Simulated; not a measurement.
# Sb4Te4Se2, r2SCAN: a self-consistent calculation at fixed positions

Program: an electronic-structure code (development build), plane waves with its own PAW datasets. The cell is disordered. It was generated, and needn't be a real material.

## Input

Lengths are in Å, energies in eV and positions fractional. Keys for the starting density, mixing and convergence are left out.

```yaml
crystal:
  lattice:
    - [6.320419, -1.115717, -1.730576]
    - [1.002013, 7.132365, 0.798639]
    - [4.142474, -3.001166, 5.716256]
  atoms:
    - { symbol: Sb, position: [0.989011, 0.841971, 0.636456] }
    - { symbol: Sb, position: [0.257728, 0.356006, 0.784737] }
    - { symbol: Sb, position: [0.730499, 0.456785, 0.262951] }
    - { symbol: Sb, position: [0.765867, 0.186307, 0.546095] }
    - { symbol: Te, position: [0.157322, 0.722256, 0.157755] }
    - { symbol: Te, position: [0.207448, 0.417753, 0.392178] }
    - { symbol: Te, position: [0.572592, 0.099619, 0.977281] }
    - { symbol: Te, position: [0.659168, 0.569579, 0.898087] }
    - { symbol: Se, position: [0.06089, 0.110733, 0.097973] }
    - { symbol: Se, position: [0.403226, 0.029793, 0.393903] }
kpoints:
  mp_grid: { grid: [3, 3, 3], shift: [0.0, 0.5, 0.5] }
magnetization:
  spin_polarized: false
scf:
  occupations: { method: fermi_dirac }
  lower_state_search: "off"
hamiltonian:
  pseudopotentials: { kind: paw }
  xc: r2scan
basis:
  ecutwfc: 500
```

## Result

- Free energy: -64927.9631 eV per cell, -6492.7963 eV per atom (its zero depends on the PAW datasets)
- Energy extrapolated to zero smearing: -64927.8350 eV per cell
- Valence electrons: 156
- k-points at the start of the run: 14
- Spin: not polarised

Electrons near each atom are the smooth valence density's integral over a sphere (radii in Å: Sb 1.40, Te 1.40, Se 1.40). The spheres may overlap, only waves up to 11 Å⁻¹ are summed, and the values aren't ionic charges.

| Atom | Electrons |
|---|---|
| Sb 1 | 12.81 |
| Sb 2 | 12.79 |
| Sb 3 | 12.81 |
| Sb 4 | 12.83 |
| Te 5 | 13.90 |
| Te 6 | 13.93 |
| Te 7 | 13.91 |
| Te 8 | 13.93 |
| Se 9 | 14.76 |
| Se 10 | 14.78 |

Long-wave Fourier components of the smooth valence density, as the integral over the cell of the density times exp(-iG·r), in electrons:

| h k l | d, Å | Re | Im |
|---|---|---|---|
| 0 1 0 | 7.052 | 1.08 | -22.6 |
| 0 0 1 | 6.903 | 3.05 | -14.3 |
| 1 0 0 | 6.132 | 4.80 | -7.10 |
| 1 0 1 | 5.818 | -18.9 | 0.62 |
| 0 1 -1 | 5.592 | -2.43 | 6.48 |
| 1 -1 1 | 4.888 | 4.50 | 18.7 |
| 1 1 0 | 4.694 | 2.59 | 9.20 |
| 1 -1 0 | 4.564 | -2.18 | -15.4 |
| 0 1 1 | 4.463 | -3.57 | 4.79 |
| 1 1 1 | 4.172 | -12.1 | -16.5 |
| 1 0 -1 | 3.904 | 6.84 | 7.60 |
| 1 0 2 | 3.664 | -7.15 | -29.3 |
| 1 1 -1 | 3.644 | 21.8 | -9.39 |
| 1 -1 2 | 3.588 | -17.7 | 9.87 |

This state isn't known to be the ground state.
